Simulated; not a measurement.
# Ge8Pt4Ho4, PBE: a self-consistent calculation at fixed positions

Program: an electronic-structure code (development build), plane waves with its own PAW datasets. The cell is strained, with displaced atoms. It was generated, and needn't be a real material.

## Input

Lengths are in Å, energies in eV and positions fractional. Keys for the starting density, mixing and convergence are left out.

```yaml
crystal:
  lattice:
    - [-0.09879, 8.381872, 0.074083]
    - [4.263659, -0.048725, -0.028772]
    - [2.13664, 4.097735, -7.98246]
  atoms:
    - { symbol: Ge, position: [0.403845, 0.394739, 0.158897] }
    - { symbol: Ge, position: [0.589383, 0.600212, 0.846793] }
    - { symbol: Pt, position: [0.589088, 0.391007, 0.277976] }
    - { symbol: Pt, position: [0.091028, 0.3567, 0.29895] }
    - { symbol: Pt, position: [0.372867, 0.654054, 0.734313] }
    - { symbol: Pt, position: [0.912089, 0.6347, 0.706447] }
    - { symbol: Ho, position: [0.188868, 0.180999, 0.60039] }
    - { symbol: Ho, position: [0.807723, 0.840143, 0.383239] }
    - { symbol: Ge, position: [0.087871, 0.549365, 0.851583] }
    - { symbol: Ge, position: [0.917625, 0.398338, 0.177162] }
    - { symbol: Ho, position: [0.225124, 0.012876, 0.01839] }
    - { symbol: Ho, position: [0.769702, 0.053514, 0.994333] }
    - { symbol: Ge, position: [0.549194, 0.184406, 0.6123] }
    - { symbol: Ge, position: [0.843048, 0.207381, 0.611979] }
    - { symbol: Ge, position: [0.472246, 0.821489, 0.381745] }
    - { symbol: Ge, position: [0.180439, 0.811222, 0.402963] }
kpoints:
  mp_grid: { grid: [3, 5, 3], shift: [0.5, 0.0, 0.0] }
magnetization:
  spin_polarized: false
scf:
  occupations: { method: fermi_dirac }
  lower_state_search: "off"
hamiltonian:
  pseudopotentials: { kind: paw }
  xc: pbe
basis:
  ecutwfc: 420
```

## Result

- Free energy: -129728.5088 eV per cell, -8108.0318 eV per atom (its zero depends on the PAW datasets)
- Energy extrapolated to zero smearing: -129727.1661 eV per cell
- Valence electrons: 268
- k-points at the start of the run: 23
- Spin: not polarised

Electrons near each atom are the smooth valence density's integral over a sphere (radii in Å: Ge 1.40, Pt 1.40, Ho 1.40). The spheres may overlap, only waves up to 11 Å⁻¹ are summed, and the values aren't ionic charges.

| Atom | Electrons |
|---|---|
| Ge 1 | 13.45 |
| Ge 2 | 13.17 |
| Pt 3 | 17.45 |
| Pt 4 | 17.54 |
| Pt 5 | 17.47 |
| Pt 6 | 17.43 |
| Ho 7 | 19.18 |
| Ho 8 | 19.21 |
| Ge 9 | 13.78 |
| Ge 10 | 13.73 |
| Ho 11 | 18.97 |
| Ho 12 | 18.96 |
| Ge 13 | 13.17 |
| Ge 14 | 13.36 |
| Ge 15 | 13.48 |
| Ge 16 | 13.31 |

Long-wave Fourier components of the smooth valence density, as its integral over the cell times exp(-iG·r), in electrons:

| h k l | d, Å | Re | Im |
|---|---|---|---|
| 0 0 1 | 8.004 | -17.7 | -3.66 |
| 1 0 0 | 7.477 | 10.1 | -3.20 |
| 1 0 1 | 7.372 | 3.24 | 2.89 |
| 1 0 -1 | 4.536 | -5.14 | -2.50 |
| 1 0 2 | 4.466 | -1.91 | -6.03 |
| 2 0 1 | 4.190 | -19.1 | -2.73 |
| 0 1 1 | 4.133 | -21.5 | -7.29 |
| 0 1 0 | 4.106 | -9.95 | -9.75 |
| 0 0 2 | 4.002 | -20.3 | 2.61 |
| 1 -1 0 | 3.835 | 1.63 | 8.07 |
| 1 1 1 | 3.764 | 10.1 | 0.97 |
| 2 0 0 | 3.738 | -9.36 | -1.27 |
| 2 0 2 | 3.686 | -16.7 | -6.94 |
| 1 -1 -1 | 3.486 | 0.22 | 9.57 |

This state isn't known to be the ground state.
